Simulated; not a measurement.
# K2PtCl6, PBE: a self-consistent calculation at fixed positions

Program: an electronic-structure code (development build), plane waves with its own PAW datasets. The cell is strained, with displaced atoms. It was generated, and needn't be a real material.

## Input

Lengths are in Å, energies in eV and positions fractional. Keys for the starting density, mixing and convergence are left out.

```yaml
crystal:
  lattice:
    - [0.192599, 4.819422, 4.895056]
    - [5.120699, 0.100086, 4.98757]
    - [5.055465, 4.846702, 0.165319]
  atoms:
    - { symbol: K, position: [0.241837, 0.225936, 0.264922] }
    - { symbol: K, position: [0.749775, 0.749138, 0.749685] }
    - { symbol: Pt, position: [0.991616, 0.009658, 0.002069] }
    - { symbol: Cl, position: [0.756607, 0.20965, 0.263157] }
    - { symbol: Cl, position: [0.244417, 0.755293, 0.215211] }
    - { symbol: Cl, position: [0.269561, 0.750636, 0.75954] }
    - { symbol: Cl, position: [0.725026, 0.227708, 0.767061] }
    - { symbol: Cl, position: [0.19373, 0.26144, 0.771716] }
    - { symbol: Cl, position: [0.75421, 0.751174, 0.255733] }
kpoints:
  mp_grid: { grid: [3, 3, 3], shift: [0.5, 0.0, 0.5] }
magnetization:
  spin_polarized: false
scf:
  occupations: { method: fermi_dirac }
  lower_state_search: "off"
hamiltonian:
  pseudopotentials: { kind: paw }
  xc: pbe
basis:
  ecutwfc: 420
```

## Result

- Free energy: -22086.0035 eV per cell, -2454.0004 eV per atom (its zero depends on the PAW datasets)
- Energy extrapolated to zero smearing: -22086.0033 eV per cell
- Valence electrons: 78
- k-points at the start of the run: 14
- Spin: not polarised

Electrons near each atom are the smooth valence density's integral over a sphere (radii in Å: K 1.40, Pt 1.40, Cl 1.28). The spheres may overlap, only waves up to 11 Å⁻¹ are summed, and the values aren't ionic charges.

| Atom | Electrons |
|---|---|
| K 1 | 7.80 |
| K 2 | 7.80 |
| Pt 3 | 17.17 |
| Cl 4 | 6.24 |
| Cl 5 | 6.30 |
| Cl 6 | 6.16 |
| Cl 7 | 6.20 |
| Cl 8 | 6.32 |
| Cl 9 | 6.20 |

Long-wave Fourier components of the smooth valence density, as the integral over the cell of the density times exp(-iG·r), in electrons:

| h k l | d, Å | Re | Im |
|---|---|---|---|
| 1 1 1 | 5.803 | 17.9 | -0.24 |
| 0 1 0 | 5.646 | 18.4 | -0.53 |
| 0 0 1 | 5.551 | 16.8 | -0.08 |
| 1 0 0 | 5.512 | 16.4 | 1.16 |
| 0 1 1 | 4.985 | 11.5 | -2.30 |
| 1 1 0 | 4.853 | 11.4 | -0.84 |
| 1 0 1 | 4.782 | 11.2 | -1.61 |
| 1 2 1 | 3.572 | 14.9 | 1.96 |
| 1 1 2 | 3.496 | 15.4 | -1.99 |
| 2 1 1 | 3.430 | 15.3 | -3.63 |
| 1 -1 0 | 3.408 | 14.4 | 3.71 |
| 1 0 -1 | 3.390 | 14.8 | 0.02 |
| 0 1 -1 | 3.382 | 14.4 | 1.98 |
| 1 2 2 | 3.058 | 10.4 | -0.80 |

This state isn't known to be the ground state.
